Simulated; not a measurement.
# SrF2, PBE: a self-consistent calculation at fixed positions

Program: an electronic-structure code (development build), plane waves with its own PAW datasets. The cell matches entry 9016413 of the Crystallography Open Database, at 1.090 times its volume per atom.

## Input

Lengths are in Å, energies in eV and positions fractional. Keys for the starting density, mixing and convergence are left out.

```yaml
crystal:
  lattice:
    - [0.0, 2.93945143, 2.93945143]
    - [2.93945143, 0.0, 2.93945143]
    - [2.93945143, 2.93945143, 0.0]
  atoms:
    - { symbol: Sr, position: [0.0, 0.0, 0.0], spin: 0.3333 }
    - { symbol: F, position: [0.25, 0.25, 0.25], spin: 0.3333 }
    - { symbol: F, position: [0.75, 0.75, 0.75], spin: 0.3333 }
kpoints:
  mp_grid: { grid: [5, 5, 5], shift: [0.0, 0.0, 0.0] }
magnetization:
  spin_polarized: true
scf:
  occupations: { method: fermi_dirac, width: 0.0443 }
hamiltonian:
  pseudopotentials: { kind: paw }
  xc: pbe
basis:
  ecutwfc: 420
total_charge: 1.0
```

## Result

- Free energy: -5169.3336 eV per cell, -1723.1112 eV per atom (its zero depends on the PAW datasets)
- Energy extrapolated to zero smearing: -5169.3103 eV per cell
- Valence electrons: 23
- k-points at the start of the run: 10
- Spin: collinear
- Total spin moment of the cell: about 1.0 μB

Electrons near each atom are the smooth valence density's integral over a sphere (radii in Å: Sr 1.40, F 0.96). The spheres may overlap, only waves up to 11 Å⁻¹ are summed, and the values aren't ionic charges. The spin moments are the program's own, from other spheres that don't overlap.

| Atom | Electrons | Spin moment, μB |
|---|---|---|
| Sr 1 | 7.92 | 0.01 |
| F 2 | 6.48 | 0.50 |
| F 3 | 6.48 | 0.50 |

Long-wave Fourier components of the smooth valence density, as its integral over the cell times exp(-iG·r), in electrons:

| h k l | d, Å | Re | Im |
|---|---|---|---|
| 0 0 1 | 3.394 | 5.33 | 0.00 |
| 0 1 0 | 3.394 | 5.33 | 0.00 |
| 1 0 0 | 3.394 | 5.33 | 0.00 |
| 1 1 1 | 3.394 | 5.33 | 0.00 |
| 0 1 1 | 2.939 | -6.12 | 0.00 |
| 1 0 1 | 2.939 | -6.12 | 0.00 |
| 1 1 0 | 2.939 | -6.12 | 0.00 |
| 0 1 -1 | 2.079 | 10.7 | 0.00 |
| 1 0 -1 | 2.079 | 10.7 | 0.00 |
| 1 1 2 | 2.079 | 10.7 | 0.00 |
| 1 -1 0 | 2.079 | 10.7 | 0.00 |
| 1 2 1 | 2.079 | 10.7 | 0.00 |
| 2 1 1 | 2.079 | 10.7 | 0.00 |
| 0 1 2 | 1.773 | 1.62 | 0.00 |

This state isn't known to be the ground state.
